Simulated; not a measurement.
# Cl2H2Te2, r2SCAN: a self-consistent calculation at fixed positions

Program: an electronic-structure code (development build), plane waves with its own PAW datasets. The cell is a known structure type with other elements put in, at an estimated volume. It was generated, and needn't be a real material.

## Input

Lengths are in Å, energies in eV and positions fractional. Keys for the starting density, mixing and convergence are left out.

```yaml
crystal:
  lattice:
    - [3.990323, 0.0, 0.0]
    - [0.0, 3.990323, 0.0]
    - [0.0, 0.0, 7.097253]
  atoms:
    - { symbol: Cl, position: [0.25, 0.25, 0.6495] }
    - { symbol: Cl, position: [0.75, 0.75, 0.3505] }
    - { symbol: H, position: [0.75, 0.25, 0.0] }
    - { symbol: H, position: [0.25, 0.75, 0.0] }
    - { symbol: Te, position: [0.25, 0.25, 0.1949] }
    - { symbol: Te, position: [0.75, 0.75, 0.8051] }
kpoints:
  mp_grid: { grid: [5, 5, 3], shift: [0.5, 0.5, 0.0] }
magnetization:
  spin_polarized: false
scf:
  occupations: { method: fermi_dirac }
  lower_state_search: "off"
hamiltonian:
  pseudopotentials: { kind: paw }
  xc: r2scan
basis:
  ecutwfc: 500
```

## Result

- Free energy: -16185.7945 eV per cell, -2697.6324 eV per atom (its zero depends on the PAW datasets)
- Energy extrapolated to zero smearing: -16185.7317 eV per cell
- Valence electrons: 48
- k-points at the start of the run: 12
- Spin: not polarised

Electrons near each atom are the smooth valence density's integral over a sphere (radii in Å: Cl 1.28, H 0.66, Te 1.40). The spheres may overlap, only waves up to 11 Å⁻¹ are summed, and the values aren't ionic charges.

| Atom | Electrons |
|---|---|
| Cl 1 | 6.11 |
| Cl 2 | 6.11 |
| H 3 | 0.51 |
| H 4 | 0.51 |
| Te 5 | 13.76 |
| Te 6 | 13.76 |

Long-wave Fourier components of the smooth valence density, as its integral over the cell times exp(-iG·r), in electrons:

| h k l | d, Å | Re | Im |
|---|---|---|---|
| 0 0 1 | 7.097 | 4.15 | 0.00 |
| 0 0 2 | 3.549 | -17.3 | 0.00 |
| 0 1 1 | 3.478 | -12.8 | 0.00 |
| 0 1 -1 | 3.478 | 12.8 | 0.00 |
| 1 0 1 | 3.478 | -12.8 | 0.00 |
| 1 0 -1 | 3.478 | 12.8 | 0.00 |
| 1 1 0 | 2.822 | -22.8 | 0.00 |
| 1 -1 0 | 2.822 | 22.8 | 0.00 |
| 0 1 2 | 2.652 | -16.0 | 0.00 |
| 0 1 -2 | 2.652 | 16.0 | 0.00 |
| 1 0 2 | 2.652 | -16.0 | 0.00 |
| 1 0 -2 | 2.652 | 16.0 | 0.00 |
| 1 1 1 | 2.622 | -1.21 | 0.00 |
| 1 1 -1 | 2.622 | -1.21 | 0.00 |

This state isn't known to be the ground state.
